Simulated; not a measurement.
# Hf2Si2S2, PBE: a self-consistent calculation at fixed positions

Program: an electronic-structure code (development build), plane waves with its own PAW datasets. The cell is a crystal's, with a point defect. It was generated, and needn't be a real material.

## Input

Lengths are in Å, energies in eV and positions fractional. Keys for the starting density, mixing and convergence are left out.

```yaml
crystal:
  lattice:
    - [3.543275, -0.0348, 0.039428]
    - [-0.0348, 3.490044, -0.047456]
    - [0.089609, -0.107855, 7.956341]
  atoms:
    - { symbol: Hf, position: [0.988524, 0.02067, 0.016279] }
    - { symbol: Si, position: [0.542611, 0.518281, 0.993376] }
    - { symbol: S, position: [0.01867, 0.525383, 0.59894] }
    - { symbol: S, position: [0.560458, 0.032057, 0.416564] }
    - { symbol: Hf, position: [0.051994, 0.544629, 0.274166] }
    - { symbol: Si, position: [0.534911, 0.938447, 0.766999] }
kpoints:
  mp_grid: { grid: [5, 5, 3], shift: [0.5, 0.5, 0.0] }
magnetization:
  spin_polarized: false
scf:
  occupations: { method: fermi_dirac }
  lower_state_search: "off"
hamiltonian:
  pseudopotentials: { kind: paw }
  xc: pbe
basis:
  ecutwfc: 420
```

## Result

- Free energy: -34517.8465 eV per cell, -5752.9744 eV per atom (its zero depends on the PAW datasets)
- Energy extrapolated to zero smearing: -34517.8005 eV per cell
- Valence electrons: 72
- k-points at the start of the run: 38
- Spin: not polarised

Electrons near each atom are the smooth valence density's integral over a sphere (radii in Å: Hf 1.40, Si 1.40, S 1.32). The spheres may overlap, only waves up to 11 Å⁻¹ are summed, and the values aren't ionic charges.

| Atom | Electrons |
|---|---|
| Hf 1 | 24.72 |
| Si 2 | 4.14 |
| S 3 | 5.26 |
| S 4 | 5.35 |
| Hf 5 | 24.19 |
| Si 6 | 3.29 |

Long-wave Fourier components of the smooth valence density, as the integral over the cell of the density times exp(-iG·r), in electrons:

| h k l | d, Å | Re | Im |
|---|---|---|---|
| 0 0 1 | 7.953 | 15.3 | -22.6 |
| 0 0 2 | 3.976 | 3.87 | 2.13 |
| 1 0 0 | 3.542 | 34.6 | -3.14 |
| 0 1 0 | 3.489 | 0.50 | 3.41 |
| 1 0 1 | 3.262 | 8.89 | -15.2 |
| 0 1 -1 | 3.227 | 15.6 | -16.1 |
| 1 0 -1 | 3.210 | 19.2 | 19.0 |
| 0 1 1 | 3.164 | 22.8 | 10.5 |
| 1 0 2 | 2.674 | 1.51 | 3.79 |
| 0 1 -2 | 2.658 | 30.3 | -2.48 |
| 0 0 3 | 2.651 | 23.3 | 8.77 |
| 1 0 -2 | 2.616 | 0.01 | 8.78 |
| 0 1 2 | 2.588 | 27.4 | -10.3 |
| 1 -1 0 | 2.510 | -3.72 | 4.19 |

This state isn't known to be the ground state.
